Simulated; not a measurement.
# B, a composed functional: a self-consistent calculation at fixed positions

Program: an electronic-structure code (development build), plane waves with its own PAW datasets. The system is an isolated atom, molecule or cluster in a periodic box.

## Input

Lengths are in Å, energies in eV and positions fractional. Keys for the starting density, mixing and convergence are left out.

```yaml
crystal:
  lattice:
    - [8.515493, 0.0, 0.0]
    - [0.0, 11.042859, 0.0]
    - [0.0, 0.0, 8.25856]
  atoms:
    - { symbol: B, position: [0.982329, 0.207127, 0.274254] }
kpoints:
  mp_grid: { grid: [1, 1, 1], shift: [0.0, 0.0, 0.0] }
magnetization:
  spin_polarized: false
scf:
  occupations: { method: fermi_dirac }
  lower_state_search: "off"
hamiltonian:
  pseudopotentials: { kind: paw }
  xc:
    exchange: { pbe: { weight: 1.0, kappa: 0.469, mu: 0.2683 } }
    correlation: { pbe: { weight: 1.0, beta: 0.0319 } }
basis:
  ecutwfc: 420
```

## Result

- Free energy: -150.5893 eV per cell, -150.5893 eV per atom (its zero depends on the PAW datasets)
- Energy extrapolated to zero smearing: -150.4541 eV per cell
- Valence electrons: 3
- k-points at the start of the run: 1
- Spin: not polarised

Electrons near each atom are the smooth valence density's integral over a sphere (radii in Å: B 1.15). The spheres may overlap, only waves up to 11 Å⁻¹ are summed, and the values aren't ionic charges.

| Atom | Electrons |
|---|---|
| B 1 | 1.88 |

Long-wave Fourier components of the smooth valence density, as its integral over the cell times exp(-iG·r), in electrons:

| h k l | d, Å | Re | Im |
|---|---|---|---|
| 0 1 0 | 11.043 | 0.74 | -2.67 |
| 1 0 0 | 8.515 | 2.61 | 0.29 |
| 0 0 1 | 8.259 | -0.40 | -2.58 |
| 1 1 0 | 6.743 | 0.91 | -2.26 |
| 1 -1 0 | 6.743 | 0.39 | 2.41 |
| 0 1 1 | 6.614 | -2.40 | -0.28 |
| 0 1 -1 | 6.614 | 2.21 | 0.99 |
| 1 0 1 | 5.928 | -0.10 | -2.30 |
| 1 0 -1 | 5.928 | -0.60 | 2.22 |
| 0 2 0 | 5.521 | -1.90 | -1.13 |
| 1 1 1 | 5.223 | -2.09 | -0.48 |
| 1 1 -1 | 5.223 | 1.84 | 1.09 |
| 1 -1 1 | 5.223 | 2.04 | -0.66 |
| 1 -1 -1 | 5.223 | -2.14 | 0.01 |

This state isn't known to be the ground state.
